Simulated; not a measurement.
# PtPd2, a composed functional: a self-consistent calculation at fixed positions

Program: an electronic-structure code (development build), plane waves with its own PAW datasets. The cell is a known structure type with other elements put in, at an estimated volume. It was generated, and needn't be a real material.

## Input

Lengths are in Å, energies in eV and positions fractional. Keys for the starting density, mixing and convergence are left out.

```yaml
crystal:
  lattice:
    - [0.0, 2.75220836, 2.75220836]
    - [2.75220836, 0.0, 2.75220836]
    - [2.75220836, 2.75220836, 0.0]
  atoms:
    - { symbol: Pt, position: [0.0, 0.0, 0.0] }
    - { symbol: Pd, position: [0.25, 0.25, 0.25] }
    - { symbol: Pd, position: [0.75, 0.75, 0.75] }
kpoints:
  mp_grid: { grid: [6, 6, 6], shift: [0.0, 0.0, 0.0] }
magnetization:
  spin_polarized: false
scf:
  occupations: { method: gaussian, width: 0.1327 }
  lower_state_search: "off"
hamiltonian:
  pseudopotentials: { kind: paw }
  xc: { exchange: { rpw86: 0.32, rpbe: 0.68 }, correlation: pbe }
basis:
  ecutwfc: 420
```

## Result

- Free energy: -26537.7894 eV per cell, -8845.9298 eV per atom (its zero depends on the PAW datasets)
- Energy extrapolated to zero smearing: -26537.7729 eV per cell
- Valence electrons: 54
- k-points at the start of the run: 16
- Spin: not polarised

Electrons near each atom are the smooth valence density's integral over a sphere (radii in Å: Pt 1.40, Pd 1.40). The spheres may overlap, only waves up to 11 Å⁻¹ are summed, and the values aren't ionic charges.

| Atom | Electrons |
|---|---|
| Pt 1 | 18.00 |
| Pd 2 | 18.04 |
| Pd 3 | 18.04 |

Long-wave Fourier components of the smooth valence density, as its integral over the cell times exp(-iG·r), in electrons:

| h k l | d, Å | Re | Im |
|---|---|---|---|
| 0 0 1 | 3.178 | 11.4 | 0.00 |
| 0 1 0 | 3.178 | 11.4 | 0.00 |
| 1 0 0 | 3.178 | 11.4 | 0.00 |
| 1 1 1 | 3.178 | 11.4 | 0.00 |
| 0 1 1 | 2.752 | -11.7 | 0.00 |
| 1 0 1 | 2.752 | -11.7 | 0.00 |
| 1 1 0 | 2.752 | -11.7 | 0.00 |
| 0 1 -1 | 1.946 | 20.3 | 0.00 |
| 1 0 -1 | 1.946 | 20.3 | 0.00 |
| 1 1 2 | 1.946 | 20.3 | 0.00 |
| 1 2 1 | 1.946 | 20.3 | 0.00 |
| 1 -1 0 | 1.946 | 20.3 | 0.00 |
| 2 1 1 | 1.946 | 20.3 | 0.00 |
| 0 1 2 | 1.660 | 4.29 | 0.00 |

This state isn't known to be the ground state.
